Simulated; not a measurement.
# SnRb2I6, r2SCAN: a self-consistent calculation at fixed positions

Program: an electronic-structure code (development build), plane waves with its own PAW datasets. The cell is disordered. It was generated, and needn't be a real material.

## Input

Lengths are in Å, energies in eV and positions fractional. Keys for the starting density, mixing and convergence are left out.

```yaml
crystal:
  lattice:
    - [7.69917, -0.286869, -2.090578]
    - [1.504557, 7.538487, 0.703865]
    - [0.730236, -0.452506, 6.460764]
  atoms:
    - { symbol: Sn, position: [0.664842, 0.83218, 0.188352] }
    - { symbol: Rb, position: [0.903553, 0.89822, 0.734187] }
    - { symbol: Rb, position: [0.32144, 0.462187, 0.960768] }
    - { symbol: I, position: [0.105174, 0.789484, 0.27817] }
    - { symbol: I, position: [0.511056, 0.180648, 0.454531] }
    - { symbol: I, position: [0.769217, 0.225067, 0.110329] }
    - { symbol: I, position: [0.462296, 0.776923, 0.580414] }
    - { symbol: I, position: [0.77457, 0.454886, 0.601838] }
    - { symbol: I, position: [0.10526, 0.237094, 0.449326] }
kpoints:
  mp_grid: { grid: [3, 3, 3], shift: [0.5, 0.5, 0.0] }
magnetization:
  spin_polarized: false
scf:
  occupations: { method: gaussian, width: 0.2307 }
  lower_state_search: "off"
hamiltonian:
  pseudopotentials: { kind: paw }
  xc: r2scan
basis:
  ecutwfc: 500
```

## Result

- Free energy: -57766.5847 eV per cell, -6418.5094 eV per atom (its zero depends on the PAW datasets)
- Energy extrapolated to zero smearing: -57766.5549 eV per cell
- Valence electrons: 134
- k-points at the start of the run: 14
- Spin: not polarised

Electrons near each atom are the smooth valence density's integral over a sphere (radii in Å: Sn 1.40, Rb 1.40, I 1.40). The spheres may overlap, only waves up to 11 Å⁻¹ are summed, and the values aren't ionic charges.

| Atom | Electrons |
|---|---|
| Sn 1 | 11.86 |
| Rb 2 | 7.45 |
| Rb 3 | 7.43 |
| I 4 | 15.08 |
| I 5 | 15.05 |
| I 6 | 15.09 |
| I 7 | 15.08 |
| I 8 | 15.04 |
| I 9 | 15.01 |

Long-wave Fourier components of the smooth valence density, as the integral over the cell of the density times exp(-iG·r), in electrons:

| h k l | d, Å | Re | Im |
|---|---|---|---|
| 1 0 0 | 7.819 | -5.13 | 17.4 |
| 0 1 0 | 7.639 | 6.61 | -5.32 |
| 0 0 1 | 6.431 | -34.0 | -19.2 |
| 1 1 0 | 5.883 | 7.83 | -4.86 |
| 1 0 -1 | 5.398 | 9.31 | 16.0 |
| 1 -1 0 | 5.124 | -11.6 | 3.66 |
| 0 1 1 | 5.085 | -3.69 | -9.91 |
| 0 1 -1 | 4.770 | 0.84 | 19.6 |
| 1 0 1 | 4.625 | 4.71 | 1.80 |
| 1 1 -1 | 4.495 | -0.56 | 26.5 |
| 1 -1 -1 | 4.327 | 3.94 | 4.96 |
| 1 1 1 | 4.202 | 29.2 | 22.0 |
| 2 0 0 | 3.910 | -0.50 | -12.5 |
| 0 2 0 | 3.819 | -41.5 | 17.0 |

This state isn't known to be the ground state.
